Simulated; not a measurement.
# Ce2, r2SCAN: a self-consistent calculation at fixed positions

Program: an electronic-structure code (development build), plane waves with its own PAW datasets. The cell is strained, with displaced atoms. It was generated, and needn't be a real material.

## Input

Lengths are in Å, energies in eV and positions fractional. Keys for the starting density, mixing and convergence are left out.

```yaml
crystal:
  lattice:
    - [1.51195398, 2.9295203, 0.0023211]
    - [1.5152205, -2.93120278, 0.0074857]
    - [-0.01662782, 0.00451033, -5.23946695]
  atoms:
    - { symbol: Ce, position: [0.13205385, 0.91603085, 0.72638461] }
    - { symbol: Ce, position: [0.91374427, 0.09514731, 0.24427424] }
kpoints:
  mp_grid: { grid: [7, 7, 4], shift: [0.5, 0.5, 0.0] }
magnetization:
  spin_polarized: false
scf:
  occupations: { method: gaussian, width: 0.1422 }
  lower_state_search: standard
hamiltonian:
  pseudopotentials: { kind: paw }
  xc: r2scan
basis:
  ecutwfc: 500
```

## Result

- Free energy: -13179.2744 eV per cell, -6589.6372 eV per atom (its zero depends on the PAW datasets)
- Energy extrapolated to zero smearing: -13179.2553 eV per cell
- Valence electrons: 24
- k-points at the start of the run: 99
- Spin: not polarised

Electrons near each atom are the smooth valence density's integral over a sphere (radii in Å: Ce 1.40). The spheres may overlap, only waves up to 11 Å⁻¹ are summed, and the values aren't ionic charges.

| Atom | Electrons |
|---|---|
| Ce 1 | 9.82 |
| Ce 2 | 9.82 |

Long-wave Fourier components of the smooth valence density, as its integral over the cell times exp(-iG·r), in electrons:

| h k l | d, Å | Re | Im |
|---|---|---|---|
| 0 0 1 | 5.239 | -0.99 | -0.09 |
| 1 -1 0 | 2.930 | 2.78 | -0.30 |
| 0 1 0 | 2.691 | 6.21 | -0.22 |
| 1 0 0 | 2.688 | 5.62 | -0.81 |
| 0 0 2 | 2.620 | -6.66 | -1.24 |
| 1 -1 1 | 2.559 | 5.94 | -0.10 |
| 1 -1 -1 | 2.556 | -6.07 | 1.24 |
| 0 1 -1 | 2.400 | 2.58 | -0.33 |
| 1 0 -1 | 2.397 | -3.59 | 0.86 |
| 0 1 1 | 2.387 | -3.14 | -0.18 |
| 1 0 1 | 2.387 | 3.12 | -0.16 |
| 1 -1 2 | 1.955 | -1.01 | -0.08 |
| 1 -1 -2 | 1.951 | -0.48 | 0.14 |
| 0 1 -2 | 1.883 | -1.78 | 0.40 |

This state isn't known to be the ground state.
